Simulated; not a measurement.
# Zn2Hg2, a composed functional: a self-consistent calculation at fixed positions

Program: an electronic-structure code (development build), plane waves with its own PAW datasets. The cell is a known structure type with other elements put in, then strained and with its atoms displaced. It was generated, and needn't be a real material.

## Input

Lengths are in Å, energies in eV and positions fractional. Keys for the starting density, mixing and convergence are left out.

```yaml
crystal:
  lattice:
    - [2.003909, 3.451394, 0.050956]
    - [-2.085866, 3.498712, 0.037618]
    - [0.021366, 0.081921, 6.027255]
  atoms:
    - { symbol: Zn, position: [0.330683, 0.334998, 0.998463] }
    - { symbol: Zn, position: [0.660131, 0.670425, 0.503981] }
    - { symbol: Hg, position: [0.338152, 0.343689, 0.386441] }
    - { symbol: Hg, position: [0.667801, 0.665204, 0.88457] }
kpoints:
  mp_grid: { grid: [5, 5, 3], shift: [0.5, 0.0, 0.0] }
magnetization:
  spin_polarized: false
scf:
  occupations: { method: fermi_dirac, width: 0.0866 }
  lower_state_search: "off"
hamiltonian:
  pseudopotentials: { kind: paw }
  xc: { exchange: rpw86, correlation: lyp }
basis:
  ecutwfc: 420
```

## Result

- Free energy: -34454.6961 eV per cell, -8613.6740 eV per atom (its zero depends on the PAW datasets)
- Energy extrapolated to zero smearing: -34454.6823 eV per cell
- Valence electrons: 64
- k-points at the start of the run: 38
- Spin: not polarised

Electrons near each atom are the smooth valence density's integral over a sphere (radii in Å: Zn 1.40, Hg 1.40). The spheres may overlap, only waves up to 11 Å⁻¹ are summed, and the values aren't ionic charges.

| Atom | Electrons |
|---|---|
| Zn 1 | 11.73 |
| Zn 2 | 11.76 |
| Hg 3 | 18.88 |
| Hg 4 | 18.90 |

Long-wave Fourier components of the smooth valence density, as its integral over the cell times exp(-iG·r), in electrons:

| h k l | d, Å | Re | Im |
|---|---|---|---|
| 0 0 1 | 6.026 | -0.13 | 0.53 |
| 0 1 0 | 3.561 | -24.1 | 0.57 |
| 1 0 0 | 3.488 | -23.5 | 0.00 |
| 1 1 0 | 3.473 | -21.7 | 0.49 |
| 0 1 1 | 3.075 | -14.1 | 1.53 |
| 0 1 -1 | 3.056 | 14.5 | 1.12 |
| 1 0 1 | 3.045 | -13.6 | 1.77 |
| 1 1 1 | 3.044 | 14.0 | -2.99 |
| 0 0 2 | 3.013 | 20.2 | 24.5 |
| 1 0 -1 | 2.994 | 15.0 | 1.56 |
| 1 1 -1 | 2.975 | -15.5 | -1.09 |
| 0 1 2 | 2.308 | -8.26 | -9.93 |
| 1 1 2 | 2.306 | -8.98 | -8.29 |
| 1 0 2 | 2.302 | -8.31 | -9.80 |

This state isn't known to be the ground state.
